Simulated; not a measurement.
# Y2Fe2O6, r2SCAN +U: a self-consistent calculation at fixed positions

Program: an electronic-structure code (development build), plane waves with its own PAW datasets. The cell is a known structure type with other elements put in, then strained and with its atoms displaced. It was generated, and needn't be a real material.

## Input

Lengths are in Å, energies in eV and positions fractional. Keys for the starting density, mixing and convergence are left out.

```yaml
crystal:
  lattice:
    - [3.577856, -0.018847, 0.029821]
    - [1.772602, 2.96171, 0.001887]
    - [0.093269, -0.047034, 10.865259]
  atoms:
    - { symbol: "Y", position: [0.054302, 0.944248, 0.994071] }
    - { symbol: "Y", position: [0.99442, 0.007062, 0.503232] }
    - { symbol: Fe, position: [0.617066, 0.648882, 0.242398], spin: 4.0 }
    - { symbol: Fe, position: [0.383824, 0.259622, 0.745431], spin: -4.0 }
    - { symbol: O, position: [0.962626, 0.036914, 0.239071] }
    - { symbol: O, position: [0.040812, 0.014304, 0.76638] }
    - { symbol: O, position: [0.700793, 0.670307, 0.102182] }
    - { symbol: O, position: [0.362336, 0.280037, 0.584757] }
    - { symbol: O, position: [0.646427, 0.692656, 0.40558] }
    - { symbol: O, position: [0.36913, 0.349018, 0.892233] }
kpoints:
  mp_grid: { grid: [6, 6, 2], shift: [0.0, 0.5, 0.0] }
magnetization:
  spin_polarized: true
scf:
  occupations: { method: fermi_dirac, width: 0.0293 }
hamiltonian:
  pseudopotentials: { kind: paw }
  xc: r2scan
  hubbard:
    projectors: all-electron-ortho-atomic
    sites: [{ species: Fe, l: d, u_eff: 1.76 }]
basis:
  ecutwfc: 500
```

## Result

- Free energy: -20108.5135 eV per cell, -2010.8513 eV per atom (its zero depends on the PAW datasets)
- Energy extrapolated to zero smearing: -20108.5123 eV per cell
- Valence electrons: 90
- k-points at the start of the run: 36
- Spin: collinear
- Total spin moment of the cell: about 0.0 μB

Electrons near each atom are the smooth valence density's integral over a sphere (radii in Å: Y 1.40, Fe 1.40, O 0.95). The spheres may overlap, only waves up to 11 Å⁻¹ are summed, and the values aren't ionic charges. The spin moments are the program's own, from other spheres that don't overlap.

| Atom | Electrons | Spin moment, μB |
|---|---|---|
| Y 1 | 9.04 | 0.00 |
| Y 2 | 9.11 | 0.00 |
| Fe 3 | 17.62 | 2.26 |
| Fe 4 | 17.43 | -2.36 |
| O 5 | 5.72 | 0.04 |
| O 6 | 5.74 | -0.05 |
| O 7 | 6.03 | 0.06 |
| O 8 | 5.92 | -0.05 |
| O 9 | 5.85 | 0.04 |
| O 10 | 5.98 | -0.03 |

Long-wave Fourier components of the smooth valence density, as the integral over the cell of the density times exp(-iG·r), in electrons:

| h k l | d, Å | Re | Im |
|---|---|---|---|
| 0 0 1 | 10.864 | 0.61 | 0.43 |
| 0 0 2 | 5.432 | -14.9 | -1.05 |
| 0 0 3 | 3.621 | -6.13 | 0.98 |
| 1 0 0 | 3.079 | -7.82 | -0.51 |
| 1 1 0 | 3.050 | 2.04 | -3.00 |
| 1 0 1 | 2.977 | 27.3 | -1.40 |
| 0 1 0 | 2.971 | 4.42 | -1.93 |
| 1 0 -1 | 2.948 | -23.9 | 0.29 |
| 1 1 1 | 2.945 | -24.7 | -4.50 |
| 1 1 -1 | 2.929 | 29.0 | 4.74 |
| 0 1 -1 | 2.872 | -29.8 | -3.14 |
| 0 1 1 | 2.860 | 26.6 | 9.48 |
| 0 0 4 | 2.716 | 25.6 | 1.88 |
| 1 0 2 | 2.701 | 15.0 | -1.10 |

This state isn't known to be the ground state.
